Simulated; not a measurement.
# LuS2Cs, r2SCAN: a self-consistent calculation at fixed positions

Program: an electronic-structure code (development build), plane waves with its own PAW datasets. The cell is a known structure type with other elements put in, then strained and with its atoms displaced. It was generated, and needn't be a real material.

## Input

Lengths are in Å, energies in eV and positions fractional. Keys for the starting density, mixing and convergence are left out.

```yaml
crystal:
  lattice:
    - [2.005282, 3.547338, 0.034626]
    - [-1.985669, 3.536014, -0.023181]
    - [0.103727, -2.348513, 7.623635]
  atoms:
    - { symbol: Lu, position: [0.511263, 0.467108, 0.505671] }
    - { symbol: S, position: [0.171115, 0.257818, 0.701446] }
    - { symbol: S, position: [0.74947, 0.752473, 0.303755] }
    - { symbol: Cs, position: [0.960845, 0.014437, 0.999358] }
kpoints:
  mp_grid: { grid: [5, 5, 3], shift: [0.0, 0.5, 0.5] }
magnetization:
  spin_polarized: false
scf:
  occupations: { method: fermi_dirac }
  lower_state_search: "off"
hamiltonian:
  pseudopotentials: { kind: paw }
  xc: r2scan
basis:
  ecutwfc: 500
```

## Result

- Free energy: -22249.2262 eV per cell, -5562.3065 eV per atom (its zero depends on the PAW datasets)
- Energy extrapolated to zero smearing: -22249.2262 eV per cell
- Valence electrons: 46
- k-points at the start of the run: 38
- Spin: not polarised

Electrons near each atom are the smooth valence density's integral over a sphere (radii in Å: Lu 1.40, S 1.32, Cs 1.40). The spheres may overlap, only waves up to 11 Å⁻¹ are summed, and the values aren't ionic charges.

| Atom | Electrons |
|---|---|
| Lu 1 | 22.73 |
| S 2 | 5.44 |
| S 3 | 5.40 |
| Cs 4 | 6.75 |

Long-wave Fourier components of the smooth valence density, as its integral over the cell times exp(-iG·r), in electrons:

| h k l | d, Å | Re | Im |
|---|---|---|---|
| 0 0 1 | 7.625 | -19.2 | 0.90 |
| 0 0 2 | 3.812 | 17.6 | -1.14 |
| 1 1 -1 | 3.498 | -13.8 | -2.42 |
| 1 0 0 | 3.458 | -13.0 | 2.67 |
| 0 1 0 | 3.417 | -14.3 | -4.11 |
| 1 1 0 | 3.386 | 15.6 | 1.67 |
| 0 1 -1 | 3.341 | 15.2 | 4.13 |
| 1 0 -1 | 3.308 | 15.5 | -1.46 |
| 1 0 1 | 3.012 | 24.5 | 0.00 |
| 1 1 -2 | 3.007 | 24.6 | 5.22 |
| 0 1 1 | 2.935 | 24.5 | 2.38 |
| 1 1 1 | 2.805 | -11.4 | -0.74 |
| 0 1 -2 | 2.796 | -10.4 | -4.79 |
| 1 0 -2 | 2.737 | -12.2 | 1.09 |

This state isn't known to be the ground state.
